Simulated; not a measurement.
# In2O6Y2, PBE: a self-consistent calculation at fixed positions

Program: an electronic-structure code (development build), plane waves with its own PAW datasets. The cell is a known structure type with other elements put in, at an estimated volume. It was generated, and needn't be a real material.

## Input

Lengths are in Å, energies in eV and positions fractional. Keys for the starting density, mixing and convergence are left out.

```yaml
crystal:
  lattice:
    - [5.88791, 0.0, 0.0]
    - [2.93416, 5.104721, 0.0]
    - [2.93416, 1.697797, 4.814111]
  atoms:
    - { symbol: In, position: [0.25, 0.25, 0.25] }
    - { symbol: In, position: [0.75, 0.75, 0.75] }
    - { symbol: O, position: [0.79914, 0.70086, 0.25] }
    - { symbol: O, position: [0.25, 0.79914, 0.70086] }
    - { symbol: O, position: [0.70086, 0.25, 0.79914] }
    - { symbol: O, position: [0.20086, 0.29914, 0.75] }
    - { symbol: O, position: [0.75, 0.20086, 0.29914] }
    - { symbol: O, position: [0.29914, 0.75, 0.20086] }
    - { symbol: "Y", position: [0.0, 0.0, 0.0] }
    - { symbol: "Y", position: [0.5, 0.5, 0.5] }
kpoints:
  mp_grid: { grid: [4, 4, 4], shift: [0.5, 0.5, 0.5] }
magnetization:
  spin_polarized: false
scf:
  occupations: { method: fermi_dirac, width: 0.0915 }
  lower_state_search: "off"
hamiltonian:
  pseudopotentials: { kind: paw }
  xc: pbe
basis:
  ecutwfc: 420
```

## Result

- Free energy: -22299.0809 eV per cell, -2229.9081 eV per atom (its zero depends on the PAW datasets)
- Energy extrapolated to zero smearing: -22299.0143 eV per cell
- Valence electrons: 84
- k-points at the start of the run: 10
- Spin: not polarised

Electrons near each atom are the smooth valence density's integral over a sphere (radii in Å: In 1.40, O 0.95, Y 1.40). The spheres may overlap, only waves up to 11 Å⁻¹ are summed, and the values aren't ionic charges.

| Atom | Electrons |
|---|---|
| In 1 | 10.96 |
| In 2 | 10.96 |
| O 3 | 5.63 |
| O 4 | 5.63 |
| O 5 | 5.63 |
| O 6 | 5.63 |
| O 7 | 5.63 |
| O 8 | 5.63 |
| Y 9 | 9.67 |
| Y 10 | 9.67 |

Long-wave Fourier components of the smooth valence density, as the integral over the cell of the density times exp(-iG·r), in electrons:

| h k l | d, Å | Re | Im |
|---|---|---|---|
| 0 1 1 | 4.167 | 5.38 | 0.00 |
| 1 0 1 | 4.167 | 5.38 | 0.00 |
| 1 1 0 | 4.167 | 5.38 | 0.00 |
| 0 1 -1 | 2.949 | 15.5 | 0.00 |
| 1 0 -1 | 2.949 | 15.5 | 0.00 |
| 1 -1 0 | 2.949 | 15.5 | 0.00 |
| 1 1 2 | 2.944 | 17.1 | 0.00 |
| 1 2 1 | 2.944 | 17.1 | 0.00 |
| 2 1 1 | 2.944 | 17.1 | 0.00 |
| 0 1 2 | 2.513 | 9.41 | 0.00 |
| 1 0 2 | 2.513 | -9.41 | 0.00 |
| 1 2 0 | 2.513 | 9.41 | 0.00 |
| 2 0 1 | 2.513 | 9.41 | 0.00 |
| 2 1 0 | 2.513 | -9.41 | 0.00 |

This state isn't known to be the ground state.
